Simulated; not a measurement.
# ZrCH3F, RPBE: a self-consistent calculation at fixed positions

Program: an electronic-structure code (development build), plane waves with its own PAW datasets. The system is an isolated atom, molecule or cluster in a periodic box.

## Input

Lengths are in Å, energies in eV and positions fractional. Keys for the starting density, mixing and convergence are left out.

```yaml
crystal:
  lattice:
    - [11.551714, 0.0, 0.0]
    - [0.0, 14.996572, 0.0]
    - [0.0, 0.0, 12.124405]
  atoms:
    - { symbol: Zr, position: [0.460515251, 0.530452751, 0.544709779] }
    - { symbol: C, position: [0.482487207, 0.376324648, 0.483025436] }
    - { symbol: H, position: [0.570564109, 0.357740531, 0.471764672] }
    - { symbol: H, position: [0.446937874, 0.330790306, 0.549550629] }
    - { symbol: H, position: [0.429435891, 0.365720594, 0.409151692] }
    - { symbol: F, position: [0.446433259, 0.669209694, 0.590848308] }
kpoints:
  mp_grid: { grid: [1, 1, 1], shift: [0.0, 0.0, 0.0] }
magnetization:
  spin_polarized: false
scf:
  occupations: { method: fermi_dirac }
  lower_state_search: "off"
hamiltonian:
  pseudopotentials: { kind: paw }
  xc: rpbe
basis:
  ecutwfc: 420
```

## Result

- Free energy: -5298.8769 eV per cell, -883.1461 eV per atom (its zero depends on the PAW datasets)
- Energy extrapolated to zero smearing: -5298.7109 eV per cell
- Valence electrons: 26
- k-points at the start of the run: 1
- Spin: not polarised

Electrons near each atom are the smooth valence density's integral over a sphere (radii in Å: Zr 1.40, C 1.06, H 0.66, F 0.96). The spheres may overlap, only waves up to 11 Å⁻¹ are summed, and the values aren't ionic charges.

| Atom | Electrons |
|---|---|
| Zr 1 | 9.67 |
| C 2 | 4.36 |
| H 3 | 0.90 |
| H 4 | 0.82 |
| H 5 | 0.86 |
| F 6 | 6.62 |

Long-wave Fourier components of the smooth valence density, as its integral over the cell times exp(-iG·r), in electrons:

| h k l | d, Å | Re | Im |
|---|---|---|---|
| 0 1 0 | 14.997 | -19.0 | 3.21 |
| 0 0 1 | 12.124 | -23.2 | 6.08 |
| 1 0 0 | 11.552 | -24.0 | -5.79 |
| 0 1 1 | 9.428 | 12.7 | -6.37 |
| 0 1 -1 | 9.428 | 21.7 | 1.86 |
| 1 1 0 | 9.152 | 19.5 | 1.21 |
| 1 -1 0 | 9.152 | 15.6 | 7.05 |
| 1 0 1 | 8.363 | 23.3 | -0.56 |
| 1 0 -1 | 8.363 | 19.6 | 10.7 |
| 0 2 0 | 7.498 | 4.89 | -3.15 |
| 1 1 1 | 7.304 | -14.6 | 3.45 |
| 1 1 -1 | 7.304 | -20.5 | -6.69 |
| 1 -1 1 | 7.304 | -19.6 | -3.18 |
| 1 -1 -1 | 7.304 | -8.93 | -8.23 |

This state isn't known to be the ground state.
